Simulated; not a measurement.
# F6SnCu, RPBE: a self-consistent calculation at fixed positions

Program: an electronic-structure code (development build), plane waves with its own PAW datasets. The cell is a slab in vacuum. It was generated, and needn't be a real material.

## Input

Lengths are in Å, energies in eV and positions fractional. Keys for the starting density, mixing and convergence are left out.

```yaml
crystal:
  lattice:
    - [5.258213, 0.0, 0.0]
    - [2.499331, 4.888553, 0.0]
    - [0.0, 0.0, 20.80491711]
  atoms:
    - { symbol: F, position: [0.297582, 0.736034, 0.40855726] }
    - { symbol: F, position: [0.417535, 0.139721, 0.51644427] }
    - { symbol: F, position: [0.945061, 0.641415, 0.47578354] }
    - { symbol: F, position: [0.794114, 0.201139, 0.42644442] }
    - { symbol: Sn, position: [0.388142, 0.412941, 0.43779994] }
    - { symbol: Cu, position: [0.596662, 0.857002, 0.56196374] }
    - { symbol: F, position: [0.864738, 0.997912, 0.59144274] }
    - { symbol: F, position: [0.444791, 0.626974, 0.53561707] }
kpoints:
  mp_grid: { grid: [4, 4, 1], shift: [0.0, 0.0, 0.0] }
magnetization:
  spin_polarized: true
scf:
  occupations: { method: fermi_dirac, width: 0.0194 }
hamiltonian:
  pseudopotentials: { kind: paw }
  xc: rpbe
efield:
  axis: 3
  dipole_correction: true
  amplitude: -0.207
basis:
  ecutwfc: 420
```

## Result

- Free energy: -17521.0822 eV per cell, -2190.1353 eV per atom (its zero depends on the PAW datasets)
- Energy extrapolated to zero smearing: -17521.0814 eV per cell
- Valence electrons: 75
- k-points at the start of the run: 10
- Spin: collinear
- Total spin moment of the cell: about 1.0 μB

Electrons near each atom are the smooth valence density's integral over a sphere (radii in Å: F 0.96, Sn 1.40, Cu 1.40). The spheres may overlap, only waves up to 11 Å⁻¹ are summed, and the values aren't ionic charges. The spin moments are the program's own, from other spheres that don't overlap.

| Atom | Electrons | Spin moment, μB |
|---|---|---|
| F 1 | 6.82 | 0.00 |
| F 2 | 6.77 | 0.05 |
| F 3 | 6.60 | 0.05 |
| F 4 | 6.67 | 0.01 |
| Sn 5 | 12.76 | 0.00 |
| Cu 6 | 19.07 | 0.56 |
| F 7 | 6.58 | 0.16 |
| F 8 | 6.67 | 0.06 |

Long-wave Fourier components of the smooth valence density, as its integral over the cell times exp(-iG·r), in electrons:

| h k l | d, Å | Re | Im |
|---|---|---|---|
| 0 0 1 | 20.805 | -68.7 | 0.14 |
| 0 0 2 | 10.402 | 51.7 | -0.71 |
| 0 0 3 | 6.935 | -28.7 | 1.92 |
| 0 0 4 | 5.201 | 5.35 | -3.66 |
| 0 1 0 | 4.889 | 4.75 | 12.6 |
| 0 1 1 | 4.759 | -9.55 | -1.18 |
| 0 1 -1 | 4.759 | 2.28 | -21.8 |
| 1 0 0 | 4.682 | -22.7 | 4.51 |
| 1 1 0 | 4.579 | -1.13 | 11.6 |
| 1 0 1 | 4.568 | 13.4 | -6.28 |
| 1 0 -1 | 4.568 | 29.5 | -1.51 |
| 1 1 1 | 4.472 | 5.60 | -20.1 |
| 1 1 -1 | 4.472 | -0.30 | -0.96 |
| 0 1 2 | 4.424 | 11.8 | -9.75 |

This state isn't known to be the ground state.
